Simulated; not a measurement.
# YHg, PBE: a self-consistent calculation at fixed positions

Program: an electronic-structure code (development build), plane waves with its own PAW datasets. The cell is a known structure type with other elements put in, then strained and with its atoms displaced. It was generated, and needn't be a real material.

## Input

Lengths are in Å, energies in eV and positions fractional. Keys for the starting density, mixing and convergence are left out.

```yaml
crystal:
  lattice:
    - [0.01004, 2.953366, 2.839482]
    - [2.845222, -0.058815, 2.908336]
    - [2.797901, 2.9749, -0.011494]
  atoms:
    - { symbol: "Y", position: [0.038615, 0.955263, 0.030554] }
    - { symbol: Hg, position: [0.490918, 0.50098, 0.532743] }
kpoints:
  mp_grid: { grid: [5, 5, 5], shift: [0.0, 0.5, 0.0] }
magnetization:
  spin_polarized: false
scf:
  occupations: { method: fermi_dirac }
  lower_state_search: "off"
hamiltonian:
  pseudopotentials: { kind: paw }
  xc: pbe
basis:
  ecutwfc: 420
```

## Result

- Free energy: -17662.1984 eV per cell, -8831.0992 eV per atom (its zero depends on the PAW datasets)
- Energy extrapolated to zero smearing: -17662.1628 eV per cell
- Valence electrons: 31
- k-points at the start of the run: 63
- Spin: not polarised

Electrons near each atom are the smooth valence density's integral over a sphere (radii in Å: Y 1.40, Hg 1.40). The spheres may overlap, only waves up to 11 Å⁻¹ are summed, and the values aren't ionic charges.

| Atom | Electrons |
|---|---|
| Y 1 | 8.99 |
| Hg 2 | 18.87 |

Long-wave Fourier components of the smooth valence density, as its integral over the cell times exp(-iG·r), in electrons:

| h k l | d, Å | Re | Im |
|---|---|---|---|
| 0 1 0 | 3.409 | -7.99 | 1.77 |
| 0 0 1 | 3.333 | -7.51 | 1.65 |
| 1 1 1 | 3.320 | -7.57 | 1.20 |
| 1 0 0 | 3.303 | -7.80 | -2.18 |
| 1 0 1 | 2.993 | 17.0 | -4.00 |
| 1 1 0 | 2.878 | 16.9 | 0.80 |
| 0 1 1 | 2.816 | 16.3 | -2.07 |
| 0 1 -1 | 2.103 | 11.0 | 3.09 |
| 1 -1 0 | 2.064 | 10.7 | -1.01 |
| 2 1 1 | 2.047 | 10.7 | -1.95 |
| 1 1 2 | 2.038 | 10.2 | -3.82 |
| 1 2 1 | 2.033 | 10.8 | -0.90 |
| 1 0 -1 | 1.993 | 10.3 | 1.85 |
| 1 -1 1 | 1.811 | -4.66 | -0.61 |

This state isn't known to be the ground state.
